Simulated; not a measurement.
# PbMg2, r2SCANh: a self-consistent calculation at fixed positions

Program: an electronic-structure code (development build), plane waves with its own PAW datasets. The cell matches entry 8101623 of the Crystallography Open Database, at 1.039 times its volume per atom.

## Input

Lengths are in Å, energies in eV and positions fractional. Keys for the starting density, mixing and convergence are left out.

```yaml
crystal:
  lattice:
    - [0.0, 3.451216, 3.451216]
    - [3.451216, 0.0, 3.451216]
    - [3.451216, 3.451216, 0.0]
  atoms:
    - { symbol: Pb, position: [0.0, 0.0, 0.0] }
    - { symbol: Mg, position: [0.25, 0.25, 0.25] }
    - { symbol: Mg, position: [0.75, 0.75, 0.75] }
kpoints:
  mp_grid: { grid: [3, 3, 3], shift: [0, 0, 0] }
magnetization:
  spin_polarized: false
scf:
  occupations: { method: fermi_dirac, width: 0.08 }
hamiltonian:
  pseudopotentials: { kind: paw }
  xc: r2scanh
basis:
  ecutwfc: 500
```

## Result

The hybrid ran on the mesh above. Its free energy and density were then corrected to a 5×5×5 mesh, by adding the change that an r2SCAN run showed between the two meshes.

- Free energy: -15772.9936 eV per cell, -5257.6645 eV per atom (its zero depends on the PAW datasets)
- Valence electrons: 34
- k-points at the start of the run: 4
- Spin: not polarised

Electrons near each atom are the smooth valence density's integral over a sphere (radii in Å: Pb 1.40, Mg 1.40). The spheres may overlap, only waves up to 11 Å⁻¹ are summed, and the values aren't ionic charges.

| Atom | Electrons |
|---|---|
| Pb 1 | 12.28 |
| Mg 2 | 8.77 |
| Mg 3 | 8.77 |

Long-wave Fourier components of the smooth valence density, as its integral over the cell times exp(-iG·r), in electrons:

| h k l | d, Å | Re | Im |
|---|---|---|---|
| 0 1 0 | 3.985 | 9.71 | 0.00 |
| 1 0 0 | 3.985 | 9.71 | 0.00 |
| 0 0 1 | 3.985 | 9.71 | 0.00 |
| 1 1 1 | 3.985 | 9.71 | 0.00 |
| 1 1 0 | 3.451 | -6.26 | 0.00 |
| 0 1 1 | 3.451 | -6.26 | 0.00 |
| 1 0 1 | 3.451 | -6.26 | 0.00 |
| 0 1 -1 | 2.440 | 18.5 | 0.00 |
| 1 0 -1 | 2.440 | 18.5 | 0.00 |
| 1 2 1 | 2.440 | 18.5 | 0.00 |
| 1 -1 0 | 2.440 | 18.5 | 0.00 |
| 2 1 1 | 2.440 | 18.5 | 0.00 |
| 1 1 2 | 2.440 | 18.5 | 0.00 |
| 1 2 0 | 2.081 | 4.42 | 0.00 |

This state isn't known to be the ground state.
